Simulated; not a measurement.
# Ho3F2O8, PBE: a self-consistent calculation at fixed positions

Program: an electronic-structure code (development build), plane waves with its own PAW datasets. The cell is a known structure type with other elements put in, then strained and with its atoms displaced. It was generated, and needn't be a real material.

## Input

Lengths are in Å, energies in eV and positions fractional. Keys for the starting density, mixing and convergence are left out.

```yaml
crystal:
  lattice:
    - [4.974382, 0.00202, 0.037983]
    - [-2.485442, 4.252967, -0.036722]
    - [-2.441564, 1.392703, 6.034636]
  atoms:
    - { symbol: Ho, position: [0.008057, 0.998082, 0.992821] }
    - { symbol: Ho, position: [0.202739, 0.76939, 0.620883] }
    - { symbol: Ho, position: [0.777034, 0.175828, 0.405377] }
    - { symbol: F, position: [0.384625, 0.584827, 0.217653] }
    - { symbol: F, position: [0.590705, 0.403733, 0.791491] }
    - { symbol: O, position: [0.331722, 0.678614, 0.969947] }
    - { symbol: O, position: [0.688375, 0.328468, 0.032575] }
    - { symbol: O, position: [0.261139, 0.725973, 0.299707] }
    - { symbol: O, position: [0.270709, 0.250496, 0.296621] }
    - { symbol: O, position: [0.758735, 0.746849, 0.302436] }
    - { symbol: O, position: [0.742465, 0.257109, 0.711692] }
    - { symbol: O, position: [0.250912, 0.281314, 0.696023] }
    - { symbol: O, position: [0.719663, 0.742427, 0.711591] }
kpoints:
  mp_grid: { grid: [4, 4, 3], shift: [0.0, 0.5, 0.0] }
magnetization:
  spin_polarized: false
scf:
  occupations: { method: fermi_dirac }
  lower_state_search: "off"
hamiltonian:
  pseudopotentials: { kind: paw }
  xc: pbe
basis:
  ecutwfc: 420
```

## Result

- Free energy: -40080.7425 eV per cell, -3083.1340 eV per atom (its zero depends on the PAW datasets)
- Energy extrapolated to zero smearing: -40079.8031 eV per cell
- Valence electrons: 125
- k-points at the start of the run: 24
- Spin: not polarised

Electrons near each atom are the smooth valence density's integral over a sphere (radii in Å: Ho 1.40, F 0.96, O 0.95). The spheres may overlap, only waves up to 11 Å⁻¹ are summed, and the values aren't ionic charges.

| Atom | Electrons |
|---|---|
| Ho 1 | 19.04 |
| Ho 2 | 19.16 |
| Ho 3 | 19.11 |
| F 4 | 7.10 |
| F 5 | 7.12 |
| O 6 | 5.67 |
| O 7 | 5.66 |
| O 8 | 5.75 |
| O 9 | 5.77 |
| O 10 | 5.65 |
| O 11 | 5.71 |
| O 12 | 5.77 |
| O 13 | 5.80 |

Long-wave Fourier components of the smooth valence density, as its integral over the cell times exp(-iG·r), in electrons:

| h k l | d, Å | Re | Im |
|---|---|---|---|
| 0 0 1 | 6.059 | -5.95 | 3.19 |
| 1 0 0 | 4.189 | 8.15 | -0.69 |
| 1 -1 -1 | 4.161 | 11.6 | -2.61 |
| 0 1 0 | 4.149 | 8.78 | 1.63 |
| 1 -1 0 | 3.907 | -3.63 | 3.72 |
| 1 0 -1 | 3.870 | -0.35 | -3.21 |
| 0 1 1 | 3.841 | -2.49 | -1.81 |
| 1 0 1 | 3.136 | 7.60 | -0.44 |
| 0 1 -1 | 3.118 | 6.37 | 2.18 |
| 1 -1 -2 | 3.094 | 4.86 | -3.17 |
| 0 0 2 | 3.029 | -3.41 | 1.50 |
| 1 -1 1 | 2.798 | 37.4 | -5.25 |
| 1 0 -2 | 2.763 | 38.5 | 4.79 |
| 0 1 2 | 2.752 | 37.3 | 1.83 |

This state isn't known to be the ground state.
